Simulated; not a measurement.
# S, PBE: a self-consistent calculation at fixed positions

Program: an electronic-structure code (development build), plane waves with its own PAW datasets. The system is an isolated atom, molecule or cluster in a periodic box.

## Input

Lengths are in Å, energies in eV and positions fractional. Keys for the starting density, mixing and convergence are left out.

```yaml
crystal:
  lattice:
    - [10.130593, 0.0, 0.0]
    - [0.0, 10.462801, 0.0]
    - [0.0, 0.0, 9.947078]
  atoms:
    - { symbol: S, position: [0.5, 0.5, 0.5], spin: 2.0 }
kpoints:
  mp_grid: { grid: [1, 1, 1], shift: [0.0, 0.0, 0.0] }
magnetization:
  spin_polarized: true
scf:
  occupations: { method: fermi_dirac }
hamiltonian:
  pseudopotentials: { kind: paw }
  xc: pbe
basis:
  ecutwfc: 420
```

## Result

- Free energy: -899.0265 eV per cell, -899.0265 eV per atom (its zero depends on the PAW datasets)
- Energy extrapolated to zero smearing: -898.9760 eV per cell
- Valence electrons: 6
- k-points at the start of the run: 1 (the crystal's symmetry wasn't imposed)
- Spin: collinear
- Total spin moment of the cell: about 2.0 μB

Electrons near each atom are the smooth valence density's integral over a sphere (radii in Å: S 1.32). The spheres may overlap, only waves up to 11 Å⁻¹ are summed, and the values aren't ionic charges. The spin moments are the program's own, from other spheres that don't overlap.

| Atom | Electrons | Spin moment, μB |
|---|---|---|
| S 1 | 4.71 | 2.00 |

Long-wave Fourier components of the smooth valence density, as its integral over the cell times exp(-iG·r), in electrons:

| h k l | d, Å | Re | Im |
|---|---|---|---|
| 0 1 0 | 10.463 | -5.55 | 0.00 |
| 1 0 0 | 10.131 | -5.56 | 0.00 |
| 0 0 1 | 9.947 | -5.51 | 0.00 |
| 1 1 0 | 7.278 | 5.12 | 0.00 |
| 1 -1 0 | 7.278 | 5.16 | 0.00 |
| 0 1 1 | 7.209 | 5.17 | 0.00 |
| 0 1 -1 | 7.209 | 5.03 | 0.00 |
| 1 0 1 | 7.098 | 5.13 | 0.00 |
| 1 0 -1 | 7.098 | 5.09 | 0.00 |
| 1 1 1 | 5.874 | -4.79 | 0.00 |
| 1 1 -1 | 5.874 | -4.63 | 0.00 |
| 1 -1 1 | 5.874 | -4.71 | 0.00 |
| 1 -1 -1 | 5.874 | -4.79 | 0.00 |
| 0 2 0 | 5.231 | 4.41 | 0.00 |

This state isn't known to be the ground state.
